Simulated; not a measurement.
# Cr6Pt2, PBE: a self-consistent calculation at fixed positions

Program: an electronic-structure code (development build), plane waves with its own PAW datasets. The cell is disordered. It was generated, and needn't be a real material.

## Input

Lengths are in Å, energies in eV and positions fractional. Keys for the starting density, mixing and convergence are left out.

```yaml
crystal:
  lattice:
    - [5.471462, -0.009115, -0.546865]
    - [-0.366752, 3.88478, 0.354321]
    - [-0.592532, 0.132936, 5.403241]
  atoms:
    - { symbol: Cr, position: [0.708291, 0.789085, 0.046982] }
    - { symbol: Cr, position: [0.627549, 0.2374, 0.290092] }
    - { symbol: Cr, position: [0.897325, 0.079535, 0.7018] }
    - { symbol: Cr, position: [0.245692, 0.486191, 0.874607] }
    - { symbol: Cr, position: [0.978289, 0.6315, 0.459804] }
    - { symbol: Cr, position: [0.362716, 0.703064, 0.292789] }
    - { symbol: Pt, position: [0.087414, 0.181022, 0.236254] }
    - { symbol: Pt, position: [0.420649, 0.056208, 0.685891] }
kpoints:
  mp_grid: { grid: [4, 5, 4], shift: [0.5, 0.5, 0.5] }
magnetization:
  spin_polarized: false
scf:
  occupations: { method: fermi_dirac }
  lower_state_search: "off"
hamiltonian:
  pseudopotentials: { kind: paw }
  xc: pbe
basis:
  ecutwfc: 420
```

## Result

- Free energy: -45308.0013 eV per cell, -5663.5002 eV per atom (its zero depends on the PAW datasets)
- Energy extrapolated to zero smearing: -45307.8117 eV per cell
- Valence electrons: 120
- k-points at the start of the run: 40
- Spin: not polarised

Electrons near each atom are the smooth valence density's integral over a sphere (radii in Å: Cr 1.40, Pt 1.40). The spheres may overlap, only waves up to 11 Å⁻¹ are summed, and the values aren't ionic charges.

| Atom | Electrons |
|---|---|
| Cr 1 | 13.76 |
| Cr 2 | 13.86 |
| Cr 3 | 13.63 |
| Cr 4 | 13.76 |
| Cr 5 | 14.03 |
| Cr 6 | 13.89 |
| Pt 7 | 17.43 |
| Pt 8 | 17.19 |

Long-wave Fourier components of the smooth valence density, as the integral over the cell of the density times exp(-iG·r), in electrons:

| h k l | d, Å | Re | Im |
|---|---|---|---|
| 1 0 0 | 5.362 | 2.17 | -7.07 |
| 0 0 1 | 5.289 | -6.08 | -11.0 |
| 1 0 -1 | 4.202 | -9.98 | 2.40 |
| 0 1 0 | 3.875 | 9.50 | -4.53 |
| 1 0 1 | 3.442 | -2.76 | 0.38 |
| 0 1 1 | 3.296 | -1.47 | 13.1 |
| 1 -1 0 | 3.268 | -3.38 | 15.4 |
| 1 -1 -1 | 3.083 | 19.3 | 20.2 |
| 1 1 0 | 3.027 | -5.59 | 7.43 |
| 0 1 -1 | 2.979 | -6.24 | -5.50 |
| 2 0 0 | 2.681 | 2.61 | 5.14 |
| 1 1 -1 | 2.661 | 6.22 | 8.36 |
| 0 0 2 | 2.645 | -23.3 | 3.00 |
| 2 0 -1 | 2.607 | 1.00 | -11.2 |

This state isn't known to be the ground state. Spin polarisation was switched off, and a magnetic state may lie much lower.
